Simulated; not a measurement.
# La2Se4V2O2Sb3Ti2Cu, PBE: a self-consistent calculation at fixed positions

Program: an electronic-structure code (development build), plane waves with its own PAW datasets. The cell is a stack of two films. It was generated, and needn't be a real material.

## Input

Lengths are in Å, energies in eV and positions fractional. Keys for the starting density, mixing and convergence are left out.

```yaml
crystal:
  lattice:
    - [9.937104, 0.081085, -0.063431]
    - [-0.343851, 3.925022, 0.017886]
    - [-0.064404, 0.03874, 9.458264]
  atoms:
    - { symbol: La, position: [0.244498, 0.850181, 0.474891] }
    - { symbol: La, position: [0.805363, 0.112634, 0.191106] }
    - { symbol: Se, position: [0.415459, 0.924375, 0.159271] }
    - { symbol: Se, position: [0.642127, 0.064269, 0.487031] }
    - { symbol: Se, position: [0.13778, 0.315232, 0.221486] }
    - { symbol: Se, position: [0.91894, 0.616168, 0.414506] }
    - { symbol: V, position: [0.544783, 0.430915, 0.340809] }
    - { symbol: V, position: [0.194732, 0.773836, 0.043398] }
    - { symbol: O, position: [0.406325, 0.433705, 0.470307] }
    - { symbol: O, position: [0.665051, 0.524801, 0.179562] }
    - { symbol: Sb, position: [0.054738, 0.017497, 0.870294] }
    - { symbol: Sb, position: [0.281437, 0.457753, 0.692847] }
    - { symbol: Ti, position: [0.397502, 0.96337, 0.895755] }
    - { symbol: Ti, position: [0.926487, 0.485215, 0.662275] }
    - { symbol: Sb, position: [0.691267, 0.463213, 0.865048] }
    - { symbol: Cu, position: [0.682352, 0.968619, 0.688537] }
kpoints:
  mp_grid: { grid: [2, 5, 2], shift: [0.5, 0.0, 0.0] }
magnetization:
  spin_polarized: false
scf:
  occupations: { method: methfessel_paxton, width: 0.0198 }
  lower_state_search: "off"
hamiltonian:
  pseudopotentials: { kind: paw }
  xc: pbe
basis:
  ecutwfc: 420
```

## Result

- Free energy: -72419.3480 eV per cell, -4526.2092 eV per atom (its zero depends on the PAW datasets)
- Energy extrapolated to zero smearing: -72419.3479 eV per cell
- Valence electrons: 212
- k-points at the start of the run: 10
- Spin: not polarised

Electrons near each atom are the smooth valence density's integral over a sphere (radii in Å: La 1.40, Se 1.40, V 1.40, O 0.95, Sb 1.40, Ti 1.40, Cu 1.40). The spheres may overlap, only waves up to 11 Å⁻¹ are summed, and the values aren't ionic charges.

| Atom | Electrons |
|---|---|
| La 1 | 8.34 |
| La 2 | 8.23 |
| Se 3 | 15.07 |
| Se 4 | 15.55 |
| Se 5 | 15.03 |
| Se 6 | 15.10 |
| V 7 | 12.55 |
| V 8 | 12.25 |
| O 9 | 5.65 |
| O 10 | 5.65 |
| Sb 11 | 13.19 |
| Sb 12 | 13.29 |
| Ti 13 | 10.68 |
| Ti 14 | 10.61 |
| Sb 15 | 13.11 |
| Cu 16 | 19.01 |

Long-wave Fourier components of the smooth valence density, as its integral over the cell times exp(-iG·r), in electrons:

| h k l | d, Å | Re | Im |
|---|---|---|---|
| 1 0 0 | 9.906 | -12.5 | 2.58 |
| 0 0 1 | 9.457 | -11.4 | -0.13 |
| 1 0 -1 | 6.883 | 16.4 | -26.9 |
| 1 0 1 | 6.798 | -7.54 | -19.6 |
| 2 0 0 | 4.953 | -17.3 | -18.5 |
| 0 0 2 | 4.729 | -15.7 | 1.15 |
| 2 0 -1 | 4.410 | -5.96 | 13.0 |
| 2 0 1 | 4.365 | -0.89 | -22.8 |
| 1 0 -2 | 4.288 | 6.64 | -10.1 |
| 1 0 2 | 4.247 | -10.2 | -3.82 |
| 0 1 0 | 3.928 | 4.51 | 0.81 |
| 1 -1 0 | 3.754 | -24.2 | -2.15 |
| 0 1 1 | 3.638 | 13.2 | 16.1 |
| 0 1 -1 | 3.617 | 21.0 | -3.98 |

This state isn't known to be the ground state.
